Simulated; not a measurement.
# S4Cu2ZnSn, PBE: a self-consistent calculation at fixed positions

Program: an electronic-structure code (development build), plane waves with its own PAW datasets. The cell is a crystal's, with a point defect. It was generated, and needn't be a real material.

## Input

Lengths are in Å, energies in eV and positions fractional. Keys for the starting density, mixing and convergence are left out.

```yaml
crystal:
  lattice:
    - [0.094386, 5.423293, -0.092636]
    - [5.427707, 0.094386, 0.045696]
    - [2.71543, 2.851316, -5.372202]
  atoms:
    - { symbol: S, position: [0.032071, 0.970784, 0.007316] }
    - { symbol: Cu, position: [0.71422, 0.262487, 0.53405] }
    - { symbol: Zn, position: [0.224721, 0.732551, 0.534367] }
    - { symbol: Sn, position: [0.525304, 0.484822, 0.984259] }
    - { symbol: Cu, position: [0.417156, 0.879322, 0.729763] }
    - { symbol: S, position: [0.106853, 0.167581, 0.261191] }
    - { symbol: S, position: [0.85563, 0.366549, 0.748606] }
    - { symbol: S, position: [0.600325, 0.658604, 0.265327] }
kpoints:
  mp_grid: { grid: [4, 4, 4], shift: [0.5, 0.0, 0.5] }
magnetization:
  spin_polarized: false
scf:
  occupations: { method: fermi_dirac }
  lower_state_search: "off"
hamiltonian:
  pseudopotentials: { kind: paw }
  xc: pbe
basis:
  ecutwfc: 420
```

## Result

- Free energy: -26198.4492 eV per cell, -3274.8061 eV per atom (its zero depends on the PAW datasets)
- Energy extrapolated to zero smearing: -26198.3848 eV per cell
- Valence electrons: 88
- k-points at the start of the run: 32
- Spin: not polarised

Electrons near each atom are the smooth valence density's integral over a sphere (radii in Å: S 1.32, Cu 1.40, Zn 1.40, Sn 1.40). The spheres may overlap, only waves up to 11 Å⁻¹ are summed, and the values aren't ionic charges.

| Atom | Electrons |
|---|---|
| S 1 | 5.18 |
| Cu 2 | 18.84 |
| Zn 3 | 11.46 |
| Sn 4 | 12.72 |
| Cu 5 | 18.84 |
| S 6 | 5.38 |
| S 7 | 5.76 |
| S 8 | 5.37 |

Long-wave Fourier components of the smooth valence density, as its integral over the cell times exp(-iG·r), in electrons:

| h k l | d, Å | Re | Im |
|---|---|---|---|
| 0 0 1 | 5.346 | -14.2 | 19.4 |
| 1 0 1 | 4.902 | 0.73 | -18.1 |
| 0 1 0 | 4.873 | 0.12 | 1.35 |
| 0 1 1 | 4.803 | -12.6 | 12.6 |
| 1 0 0 | 4.767 | -20.8 | 2.07 |
| 1 1 1 | 3.903 | 0.22 | 0.14 |
| 1 -1 0 | 3.768 | -24.4 | -2.80 |
| 1 1 2 | 3.171 | 35.6 | 18.5 |
| 1 -1 1 | 3.134 | 34.1 | -25.3 |
| 1 1 0 | 3.134 | 29.8 | -18.8 |
| 1 -1 -1 | 3.028 | 33.6 | 26.8 |
| 1 0 2 | 3.026 | 3.77 | 13.2 |
| 0 1 -1 | 3.003 | 1.90 | -3.03 |
| 0 1 2 | 2.954 | -15.5 | -17.1 |

This state isn't known to be the ground state.
